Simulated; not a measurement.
# Rh2Ge2Y, r2SCAN: a self-consistent calculation at fixed positions

Program: an electronic-structure code (development build), plane waves with its own PAW datasets. The cell is a crystal's, with a point defect. It was generated, and needn't be a real material.

## Input

Lengths are in Å, energies in eV and positions fractional. Keys for the starting density, mixing and convergence are left out.

```yaml
crystal:
  lattice:
    - [-0.003117, 3.942486, 0.034416]
    - [3.999496, -0.003117, 0.01105]
    - [1.984445, 1.926877, -4.958015]
  atoms:
    - { symbol: Rh, position: [0.999963, 0.014243, 0.014191] }
    - { symbol: Ge, position: [0.35942, 0.399652, 0.234533] }
    - { symbol: Ge, position: [0.625646, 0.614966, 0.786394] }
    - { symbol: "Y", position: [0.74365, 0.270871, 0.496913] }
    - { symbol: Rh, position: [0.233935, 0.783858, 0.490451] }
kpoints:
  mp_grid: { grid: [5, 5, 4], shift: [0.0, 0.0, 0.5] }
magnetization:
  spin_polarized: false
scf:
  occupations: { method: fermi_dirac }
  lower_state_search: "off"
hamiltonian:
  pseudopotentials: { kind: paw }
  xc: r2scan
basis:
  ecutwfc: 500
```

## Result

- Free energy: -25292.9227 eV per cell, -5058.5845 eV per atom (its zero depends on the PAW datasets)
- Energy extrapolated to zero smearing: -25292.8602 eV per cell
- Valence electrons: 73
- k-points at the start of the run: 50
- Spin: not polarised

Electrons near each atom are the smooth valence density's integral over a sphere (radii in Å: Rh 1.40, Ge 1.40, Y 1.40). The spheres may overlap, only waves up to 11 Å⁻¹ are summed, and the values aren't ionic charges.

| Atom | Electrons |
|---|---|
| Rh 1 | 16.00 |
| Ge 2 | 13.79 |
| Ge 3 | 13.55 |
| Y 4 | 9.65 |
| Rh 5 | 16.72 |

Long-wave Fourier components of the smooth valence density, as its integral over the cell times exp(-iG·r), in electrons:

| h k l | d, Å | Re | Im |
|---|---|---|---|
| 0 0 1 | 4.980 | -4.30 | -2.55 |
| 0 1 0 | 3.719 | -2.61 | 5.29 |
| 0 1 1 | 3.704 | -4.85 | -6.19 |
| 1 0 0 | 3.687 | -0.97 | -6.48 |
| 1 0 1 | 3.644 | -7.32 | 4.93 |
| 1 -1 0 | 2.810 | 14.0 | -1.36 |
| 1 1 1 | 2.805 | 13.5 | -2.13 |
| 0 1 -1 | 2.562 | 16.0 | -4.41 |
| 1 0 -1 | 2.561 | 19.8 | 6.97 |
| 0 1 2 | 2.548 | 18.6 | 0.76 |
| 1 0 2 | 2.518 | 17.5 | -6.85 |
| 0 0 2 | 2.490 | 5.74 | 1.77 |
| 1 1 0 | 2.461 | 22.6 | -2.13 |
| 1 -1 -1 | 2.456 | 21.2 | 4.41 |

This state isn't known to be the ground state.
